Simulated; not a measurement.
# Ba2Ag4S4, r2SCAN: a self-consistent calculation at fixed positions

Program: an electronic-structure code (development build), plane waves with its own PAW datasets. The cell is a slab in vacuum. It was generated, and needn't be a real material.

## Input

Lengths are in Å, energies in eV and positions fractional. Keys for the starting density, mixing and convergence are left out.

```yaml
crystal:
  lattice:
    - [7.316598, 0.0, 0.0]
    - [0.104694, -4.401799, 0.0]
    - [0.0, 0.0, 15.072324]
  atoms:
    - { symbol: Ba, position: [0.01415, 0.672827, 0.203982] }
    - { symbol: Ba, position: [0.059746, 0.130969, 0.466127] }
    - { symbol: Ag, position: [0.609002, 0.570114, 0.030984] }
    - { symbol: Ag, position: [0.647891, 0.147497, 0.277089] }
    - { symbol: Ag, position: [0.416929, 0.102028, 0.117908] }
    - { symbol: Ag, position: [0.406276, 0.577042, 0.399792] }
    - { symbol: S, position: [0.208864, 0.503654, 0.025553] }
    - { symbol: S, position: [0.242717, 0.14882, 0.292722] }
    - { symbol: S, position: [0.756727, 0.112739, 0.113254] }
    - { symbol: S, position: [0.76915, 0.625382, 0.364245] }
kpoints:
  mp_grid: { grid: [3, 4, 1], shift: [0.5, 0.5, 0.0] }
magnetization:
  spin_polarized: false
scf:
  occupations: { method: fermi_dirac }
  lower_state_search: "off"
hamiltonian:
  pseudopotentials: { kind: paw }
  xc: r2scan
basis:
  ecutwfc: 500
```

## Result

- Free energy: -45972.7550 eV per cell, -4597.2755 eV per atom (its zero depends on the PAW datasets)
- Energy extrapolated to zero smearing: -45972.6661 eV per cell
- Valence electrons: 120
- k-points at the start of the run: 6
- Spin: not polarised

Electrons near each atom are the smooth valence density's integral over a sphere (radii in Å: Ba 1.40, Ag 1.40, S 1.32). The spheres may overlap, only waves up to 11 Å⁻¹ are summed, and the values aren't ionic charges.

| Atom | Electrons |
|---|---|
| Ba 1 | 7.39 |
| Ba 2 | 7.32 |
| Ag 3 | 17.86 |
| Ag 4 | 17.95 |
| Ag 5 | 17.96 |
| Ag 6 | 17.88 |
| S 7 | 5.04 |
| S 8 | 5.27 |
| S 9 | 5.30 |
| S 10 | 5.25 |

Long-wave Fourier components of the smooth valence density, as its integral over the cell times exp(-iG·r), in electrons:

| h k l | d, Å | Re | Im |
|---|---|---|---|
| 0 0 1 | 15.072 | 12.3 | -71.5 |
| 0 0 2 | 7.536 | 7.81 | -1.23 |
| 1 0 0 | 7.314 | -36.2 | 3.08 |
| 1 0 1 | 6.581 | -9.73 | 30.5 |
| 1 0 -1 | 6.581 | -18.8 | -12.3 |
| 1 0 2 | 5.249 | -5.20 | -6.35 |
| 1 0 -2 | 5.249 | -8.94 | -10.2 |
| 0 0 3 | 5.024 | 15.4 | -28.3 |
| 0 1 0 | 4.402 | -6.41 | -9.90 |
| 0 1 1 | 4.225 | -11.4 | -8.25 |
| 0 1 -1 | 4.225 | 11.8 | 4.73 |
| 1 0 3 | 4.141 | -30.4 | 33.2 |
| 1 0 -3 | 4.141 | -3.20 | -8.00 |
| 1 1 0 | 3.812 | 6.15 | 5.84 |

This state isn't known to be the ground state.
